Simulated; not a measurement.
# C4N2H4, PBE: a self-consistent calculation at fixed positions

Program: an electronic-structure code (development build), plane waves with its own PAW datasets. The system is an isolated atom, molecule or cluster in a periodic box.

## Input

Lengths are in Å, energies in eV and positions fractional. Keys for the starting density, mixing and convergence are left out.

```yaml
crystal:
  lattice:
    - [11.708523, 0.0, 0.0]
    - [0.0, 9.938959, 0.0]
    - [0.0, 0.0, 10.157039]
  atoms:
    - { symbol: C, position: [0.380949395, 0.507102604, 0.504074978] }
    - { symbol: C, position: [0.423066485, 0.403588599, 0.576753955] }
    - { symbol: "N", position: [0.541491491, 0.357361563, 0.578941888] }
    - { symbol: C, position: [0.600940693, 0.415711539, 0.483277653] }
    - { symbol: "N", position: [0.569425993, 0.517080077, 0.400561809] }
    - { symbol: C, position: [0.460870464, 0.559515759, 0.409293065] }
    - { symbol: H, position: [0.30335184, 0.540279728, 0.518267238] }
    - { symbol: H, position: [0.372752121, 0.358828928, 0.650311276] }
    - { symbol: H, position: [0.69664816, 0.381359558, 0.475694908] }
    - { symbol: H, position: [0.429289916, 0.642638437, 0.349688724] }
kpoints:
  mp_grid: { grid: [1, 1, 1], shift: [0.0, 0.0, 0.0] }
magnetization:
  spin_polarized: false
scf:
  occupations: { method: fixed }
  lower_state_search: "off"
hamiltonian:
  pseudopotentials: { kind: paw }
  xc: pbe
basis:
  ecutwfc: 420
```

## Result

- Free energy: -1833.8391 eV per cell, -183.3839 eV per atom (its zero depends on the PAW datasets)
- Valence electrons: 30
- k-points at the start of the run: 1
- Spin: not polarised

Electrons near each atom are the smooth valence density's integral over a sphere (radii in Å: C 1.06, N 1.02, H 0.66). The spheres may overlap, only waves up to 11 Å⁻¹ are summed, and the values aren't ionic charges.

| Atom | Electrons |
|---|---|
| C 1 | 4.82 |
| C 2 | 4.65 |
| N 3 | 5.29 |
| C 4 | 4.86 |
| N 5 | 5.42 |
| C 6 | 4.72 |
| H 7 | 1.02 |
| H 8 | 0.93 |
| H 9 | 0.78 |
| H 10 | 0.88 |

Long-wave Fourier components of the smooth valence density, as its integral over the cell times exp(-iG·r), in electrons:

| h k l | d, Å | Re | Im |
|---|---|---|---|
| 1 0 0 | 11.709 | -24.4 | -0.64 |
| 0 0 1 | 10.157 | -25.2 | -1.14 |
| 0 1 0 | 9.939 | -24.3 | -6.21 |
| 1 0 1 | 7.672 | 22.0 | 1.58 |
| 1 0 -1 | 7.672 | 18.7 | -0.62 |
| 1 1 0 | 7.577 | 21.5 | 5.92 |
| 1 -1 0 | 7.577 | 17.8 | -4.17 |
| 0 1 1 | 7.104 | 25.1 | 7.59 |
| 0 1 -1 | 7.104 | 16.0 | 3.47 |
| 1 1 1 | 6.073 | -24.0 | -7.94 |
| 1 1 -1 | 6.073 | -12.6 | -2.71 |
| 1 -1 1 | 6.073 | -12.1 | 2.49 |
| 1 -1 -1 | 6.073 | -17.2 | 4.90 |
| 2 0 0 | 5.854 | 12.2 | 0.26 |

This state isn't known to be the ground state.
